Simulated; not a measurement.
# Ga10Re4, r2SCAN: a self-consistent calculation at fixed positions

Program: an electronic-structure code (development build), plane waves with its own PAW datasets. The cell is a known structure type with other elements put in, then strained and with its atoms displaced. It was generated, and needn't be a real material.

## Input

Lengths are in Å, energies in eV and positions fractional. Keys for the starting density, mixing and convergence are left out.

```yaml
crystal:
  lattice:
    - [8.615233, -0.022686, -0.115982]
    - [-0.022686, 8.851943, -0.097997]
    - [-0.035471, -0.029971, 2.845341]
  atoms:
    - { symbol: Ga, position: [0.481752, 0.021006, 0.960724] }
    - { symbol: Ga, position: [0.004917, 0.515458, 0.948476] }
    - { symbol: Ga, position: [0.20574, 0.03929, 0.065208] }
    - { symbol: Ga, position: [0.930183, 0.216866, 0.928734] }
    - { symbol: Ga, position: [0.794112, 0.946824, 0.023406] }
    - { symbol: Ga, position: [0.087884, 0.813437, 0.030223] }
    - { symbol: Ga, position: [0.743543, 0.403341, 0.991764] }
    - { symbol: Ga, position: [0.413476, 0.306882, 0.984335] }
    - { symbol: Ga, position: [0.285194, 0.591015, 0.982624] }
    - { symbol: Ga, position: [0.563541, 0.731118, 0.01666] }
    - { symbol: Re, position: [0.661525, 0.162457, 0.468599] }
    - { symbol: Re, position: [0.836159, 0.678563, 0.484874] }
    - { symbol: Re, position: [0.332996, 0.805557, 0.440719] }
    - { symbol: Re, position: [0.180973, 0.309484, 0.561986] }
kpoints:
  mp_grid: { grid: [2, 2, 6], shift: [0.5, 0.5, 0.0] }
magnetization:
  spin_polarized: false
scf:
  occupations: { method: fermi_dirac, width: 0.0238 }
  lower_state_search: "off"
hamiltonian:
  pseudopotentials: { kind: paw }
  xc: r2scan
basis:
  ecutwfc: 500
```

## Result

- Free energy: -81420.9308 eV per cell, -5815.7808 eV per atom (its zero depends on the PAW datasets)
- Energy extrapolated to zero smearing: -81420.9230 eV per cell
- Valence electrons: 190
- k-points at the start of the run: 12
- Spin: not polarised

Electrons near each atom are the smooth valence density's integral over a sphere (radii in Å: Ga 1.40, Re 1.40). The spheres may overlap, only waves up to 11 Å⁻¹ are summed, and the values aren't ionic charges.

| Atom | Electrons |
|---|---|
| Ga 1 | 12.67 |
| Ga 2 | 12.57 |
| Ga 3 | 12.40 |
| Ga 4 | 12.35 |
| Ga 5 | 12.19 |
| Ga 6 | 12.53 |
| Ga 7 | 12.28 |
| Ga 8 | 12.41 |
| Ga 9 | 12.54 |
| Ga 10 | 12.30 |
| Re 11 | 13.91 |
| Re 12 | 13.65 |
| Re 13 | 14.19 |
| Re 14 | 13.77 |

Long-wave Fourier components of the smooth valence density, as its integral over the cell times exp(-iG·r), in electrons:

| h k l | d, Å | Re | Im |
|---|---|---|---|
| 0 1 0 | 8.850 | 5.55 | 1.04 |
| 1 0 0 | 8.613 | 2.12 | -5.27 |
| 1 -1 0 | 6.190 | -19.9 | 0.34 |
| 1 1 0 | 6.155 | -8.61 | 0.34 |
| 0 2 0 | 4.425 | -17.8 | 0.88 |
| 2 0 0 | 4.306 | -16.1 | 6.92 |
| 1 -2 0 | 3.945 | -2.23 | -0.79 |
| 1 2 0 | 3.927 | 12.3 | 3.38 |
| 2 -1 0 | 3.881 | 5.76 | -8.49 |
| 2 1 0 | 3.864 | -5.23 | -6.27 |
| 2 -2 0 | 3.095 | -8.18 | 4.17 |
| 2 2 0 | 3.078 | -8.21 | -4.78 |
| 0 3 0 | 2.950 | 12.3 | -2.35 |
| 3 0 0 | 2.871 | -6.92 | -3.14 |

This state isn't known to be the ground state.
